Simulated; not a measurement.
# KAs2O6, PBE0: a self-consistent calculation at fixed positions

Program: an electronic-structure code (development build), plane waves with its own PAW datasets. The cell is a known structure type with other elements put in, at an estimated volume. It was generated, and needn't be a real material.

## Input

Lengths are in Å, energies in eV and positions fractional. Keys for the starting density, mixing and convergence are left out.

```yaml
crystal:
  lattice:
    - [5.046255, 0.0, 0.0]
    - [-2.523127, 4.370187, 0.0]
    - [0.0, 0.0, 5.087132]
  atoms:
    - { symbol: K, position: [0.0, 0.0, 0.0] }
    - { symbol: As, position: [0.33333, 0.66667, 0.5] }
    - { symbol: As, position: [0.66667, 0.33333, 0.5] }
    - { symbol: O, position: [0.6243, 0.0, 0.2913] }
    - { symbol: O, position: [0.0, 0.6243, 0.2913] }
    - { symbol: O, position: [0.3757, 0.3757, 0.2913] }
    - { symbol: O, position: [0.0, 0.3757, 0.7087] }
    - { symbol: O, position: [0.3757, 0.0, 0.7087] }
    - { symbol: O, position: [0.6243, 0.6243, 0.7087] }
kpoints:
  mp_grid: { grid: [3, 3, 2], shift: [0, 0, 0] }
magnetization:
  spin_polarized: false
scf:
  occupations: { method: fermi_dirac, width: 0.0652 }
hamiltonian:
  pseudopotentials: { kind: paw }
  xc: pbe0
basis:
  ecutwfc: 420
```

## Result

The hybrid ran on the mesh above. Its free energy and density were then corrected to a 4×4×4 mesh, by adding the change that a PBE run showed between the two meshes.

- Free energy: -14649.9012 eV per cell, -1627.7668 eV per atom (its zero depends on the PAW datasets)
- Valence electrons: 75
- k-points at the start of the run: 6
- Spin: not polarised

Electrons near each atom are the smooth valence density's integral over a sphere (radii in Å: K 1.40, As 1.40, O 0.95). The spheres may overlap, only waves up to 11 Å⁻¹ are summed, and the values aren't ionic charges.

| Atom | Electrons |
|---|---|
| K 1 | 8.06 |
| As 2 | 15.34 |
| As 3 | 15.34 |
| O 4 | 5.68 |
| O 5 | 5.68 |
| O 6 | 5.68 |
| O 7 | 5.68 |
| O 8 | 5.68 |
| O 9 | 5.68 |

Long-wave Fourier components of the smooth valence density, as its integral over the cell times exp(-iG·r), in electrons:

| h k l | d, Å | Re | Im |
|---|---|---|---|
| 0 0 1 | 5.087 | -26.1 | 0.00 |
| 0 1 0 | 4.370 | -9.47 | 0.00 |
| 1 -1 0 | 4.370 | -9.47 | 0.00 |
| 1 0 0 | 4.370 | -9.47 | 0.00 |
| 0 1 1 | 3.315 | 16.9 | 0.00 |
| 0 1 -1 | 3.315 | 16.9 | 0.00 |
| 1 0 1 | 3.315 | 16.9 | 0.00 |
| 1 0 -1 | 3.315 | 16.9 | 0.00 |
| 1 -1 1 | 3.315 | 16.9 | 0.00 |
| 1 -1 -1 | 3.315 | 16.9 | 0.00 |
| 0 0 2 | 2.544 | 1.45 | 0.00 |
| 2 -1 0 | 2.523 | 10.6 | 0.00 |
| 1 1 0 | 2.523 | 10.6 | 0.00 |
| 1 -2 0 | 2.523 | 10.6 | 0.00 |

This state isn't known to be the ground state.
